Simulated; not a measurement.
# Nb4Ag4Sn4, PBE with spin-orbit coupling: a self-consistent calculation at fixed positions

Program: an electronic-structure code (development build), plane waves with its own PAW datasets. The cell is a known structure type with other elements put in, at an estimated volume. It was generated, and needn't be a real material.

## Input

Lengths are in Å, energies in eV and positions fractional. Keys for the starting density, mixing and convergence are left out.

```yaml
crystal:
  lattice:
    - [7.096938, 0.0, 0.0]
    - [0.0, 4.237837, 0.0]
    - [0.0, 0.0, 8.11592]
  atoms:
    - { symbol: Nb, position: [0.01789, 0.25, 0.67656] }
    - { symbol: Nb, position: [0.48211, 0.75, 0.17656] }
    - { symbol: Nb, position: [0.51789, 0.25, 0.82344] }
    - { symbol: Nb, position: [0.98211, 0.75, 0.32344] }
    - { symbol: Ag, position: [0.15738, 0.25, 0.06922] }
    - { symbol: Ag, position: [0.34262, 0.75, 0.56922] }
    - { symbol: Ag, position: [0.65738, 0.25, 0.43078] }
    - { symbol: Ag, position: [0.84262, 0.75, 0.93078] }
    - { symbol: Sn, position: [0.27997, 0.25, 0.38311] }
    - { symbol: Sn, position: [0.22003, 0.75, 0.88311] }
    - { symbol: Sn, position: [0.77997, 0.25, 0.11689] }
    - { symbol: Sn, position: [0.72003, 0.75, 0.61689] }
kpoints:
  mp_grid: { grid: [3, 4, 3], shift: [0.5, 0.5, 0.0] }
magnetization:
  noncollinear: true
  spin_orbit: true
scf:
  occupations: { method: fermi_dirac }
hamiltonian:
  pseudopotentials: { kind: paw_fr }
  xc: pbe
basis:
  ecutwfc: 420
```

## Result

- Free energy: -72687.3999 eV per cell, -6057.2833 eV per atom (its zero depends on the PAW datasets)
- Energy extrapolated to zero smearing: -72687.2930 eV per cell
- Valence electrons: 184
- k-points at the start of the run: 8
- Spin: spinor wavefunctions, with every site's spin moment under 0.01 μB

Electrons near each atom are the smooth valence density's integral over a sphere (radii in Å: Nb 1.40, Ag 1.40, Sn 1.40). The spheres may overlap, only waves up to 11 Å⁻¹ are summed, and the values aren't ionic charges.

| Atom | Electrons |
|---|---|
| Nb 1 | 11.01 |
| Nb 2 | 11.01 |
| Nb 3 | 11.01 |
| Nb 4 | 11.01 |
| Ag 5 | 18.28 |
| Ag 6 | 18.28 |
| Ag 7 | 18.28 |
| Ag 8 | 18.28 |
| Sn 9 | 12.49 |
| Sn 10 | 12.49 |
| Sn 11 | 12.49 |
| Sn 12 | 12.49 |

Long-wave Fourier components of the smooth valence density, as its integral over the cell times exp(-iG·r), in electrons:

| h k l | d, Å | Re | Im |
|---|---|---|---|
| 1 0 1 | 5.343 | 20.9 | 0.00 |
| 1 0 -1 | 5.343 | 20.9 | 0.00 |
| 0 0 2 | 4.058 | 21.5 | 0.00 |
| 0 1 1 | 3.756 | -20.4 | 0.00 |
| 0 1 -1 | 3.756 | 20.4 | 0.00 |
| 2 0 0 | 3.549 | -26.0 | 0.00 |
| 1 0 2 | 3.523 | -2.43 | 0.00 |
| 1 0 -2 | 3.523 | 2.43 | 0.00 |
| 1 1 1 | 3.320 | -13.6 | 0.00 |
| 1 1 -1 | 3.320 | -13.6 | 0.00 |
| 1 -1 1 | 3.320 | 13.6 | 0.00 |
| 1 -1 -1 | 3.320 | 13.6 | 0.00 |
| 2 0 1 | 3.251 | -6.21 | 0.00 |
| 2 0 -1 | 3.251 | 6.21 | 0.00 |

This state isn't known to be the ground state.
